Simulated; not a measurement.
# Al2Sn2Sr3, PBE: a self-consistent calculation at fixed positions

Program: an electronic-structure code (development build), plane waves with its own PAW datasets. The cell is a known structure type with other elements put in, at an estimated volume. It was generated, and needn't be a real material.

## Input

Lengths are in Å, energies in eV and positions fractional. Keys for the starting density, mixing and convergence are left out.

```yaml
crystal:
  lattice:
    - [0.0, 0.0, 5.083553]
    - [4.465362, 0.0, 0.0]
    - [2.232681, 10.028111, -2.541777]
  atoms:
    - { symbol: Al, position: [0.4378, 0.0622, 0.8756] }
    - { symbol: Al, position: [0.5622, 0.9378, 0.1244] }
    - { symbol: Sn, position: [0.3629, 0.6371, 0.7258] }
    - { symbol: Sn, position: [0.6371, 0.3629, 0.2742] }
    - { symbol: Sr, position: [0.0, 0.5, 0.0] }
    - { symbol: Sr, position: [0.1829, 0.8171, 0.3658] }
    - { symbol: Sr, position: [0.8171, 0.1829, 0.6342] }
kpoints:
  mp_grid: { grid: [4, 4, 2], shift: [0.5, 0.0, 0.0] }
magnetization:
  spin_polarized: false
scf:
  occupations: { method: methfessel_paxton, width: 0.2756 }
  lower_state_search: "off"
hamiltonian:
  pseudopotentials: { kind: paw }
  xc: pbe
basis:
  ecutwfc: 420
```

## Result

- Free energy: -23759.5736 eV per cell, -3394.2248 eV per atom (its zero depends on the PAW datasets)
- Energy extrapolated to zero smearing: -23759.5748 eV per cell
- Valence electrons: 64
- k-points at the start of the run: 16
- Spin: not polarised

Electrons near each atom are the smooth valence density's integral over a sphere (radii in Å: Al 1.40, Sn 1.40, Sr 1.40). The spheres may overlap, only waves up to 11 Å⁻¹ are summed, and the values aren't ionic charges.

| Atom | Electrons |
|---|---|
| Al 1 | 2.08 |
| Al 2 | 2.08 |
| Sn 3 | 12.36 |
| Sn 4 | 12.36 |
| Sr 5 | 7.99 |
| Sr 6 | 7.99 |
| Sr 7 | 7.99 |

Long-wave Fourier components of the smooth valence density, as its integral over the cell times exp(-iG·r), in electrons:

| h k l | d, Å | Re | Im |
|---|---|---|---|
| 0 0 1 | 10.028 | -3.25 | 0.00 |
| 0 0 2 | 5.014 | -16.1 | 0.00 |
| 1 0 0 | 4.928 | -4.89 | 0.00 |
| 1 0 -1 | 4.928 | -4.89 | 0.00 |
| 0 1 0 | 4.359 | -12.4 | 0.00 |
| 0 1 1 | 4.359 | -12.4 | 0.00 |
| 1 0 1 | 4.047 | 10.8 | 0.00 |
| 1 0 -2 | 4.047 | 10.8 | 0.00 |
| 0 1 2 | 3.713 | 0.74 | 0.00 |
| 0 1 -1 | 3.713 | 0.75 | 0.00 |
| 1 1 0 | 3.355 | 21.6 | 0.00 |
| 1 -1 -1 | 3.355 | 21.6 | 0.00 |
| 0 0 3 | 3.343 | 20.7 | 0.00 |
| 1 1 1 | 3.182 | -15.0 | 0.00 |

This state isn't known to be the ground state.
